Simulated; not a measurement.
# Se, r2SCAN: a self-consistent calculation at fixed positions

Program: an electronic-structure code (development build), plane waves with its own PAW datasets. The system is an isolated atom, molecule or cluster in a periodic box.

## Input

Lengths are in Å, energies in eV and positions fractional. Keys for the starting density, mixing and convergence are left out.

```yaml
crystal:
  lattice:
    - [11.372037, 0.0, 0.0]
    - [0.0, 10.919601, 0.0]
    - [0.0, 0.0, 10.877985]
  atoms:
    - { symbol: Se, position: [0.5, 0.5, 0.5], spin: 2.0 }
kpoints:
  mp_grid: { grid: [1, 1, 1], shift: [0.0, 0.0, 0.0] }
magnetization:
  spin_polarized: true
scf:
  occupations: { method: gaussian, width: 0.031 }
hamiltonian:
  pseudopotentials: { kind: paw }
  xc: r2scan
basis:
  ecutwfc: 500
```

## Result

- Free energy: -5475.5995 eV per cell, -5475.5995 eV per atom (its zero depends on the PAW datasets)
- Energy extrapolated to zero smearing: -5475.5995 eV per cell
- Valence electrons: 16
- k-points at the start of the run: 1 (the crystal's symmetry wasn't imposed)
- Spin: collinear
- Total spin moment of the cell: about 2.0 μB

Electrons near each atom are the smooth valence density's integral over a sphere (radii in Å: Se 1.40). The spheres may overlap, only waves up to 11 Å⁻¹ are summed, and the values aren't ionic charges. The spin moments are the program's own, from other spheres that don't overlap.

| Atom | Electrons | Spin moment, μB |
|---|---|---|
| Se 1 | 14.48 | 2.00 |

Long-wave Fourier components of the smooth valence density, as its integral over the cell times exp(-iG·r), in electrons:

| h k l | d, Å | Re | Im |
|---|---|---|---|
| 1 0 0 | 11.372 | -15.5 | 0.00 |
| 0 1 0 | 10.920 | -15.4 | 0.00 |
| 0 0 1 | 10.878 | -15.4 | 0.00 |
| 1 1 0 | 7.876 | 15.0 | 0.00 |
| 1 -1 0 | 7.876 | 14.9 | 0.00 |
| 1 0 1 | 7.861 | 15.0 | 0.00 |
| 1 0 -1 | 7.861 | 14.9 | 0.00 |
| 0 1 1 | 7.707 | 14.8 | 0.00 |
| 0 1 -1 | 7.707 | 15.0 | 0.00 |
| 1 1 1 | 6.380 | -14.5 | 0.00 |
| 1 1 -1 | 6.380 | -14.5 | 0.00 |
| 1 -1 1 | 6.380 | -14.5 | 0.00 |
| 1 -1 -1 | 6.380 | -14.3 | 0.00 |
| 2 0 0 | 5.686 | 14.1 | 0.00 |

This state isn't known to be the ground state.
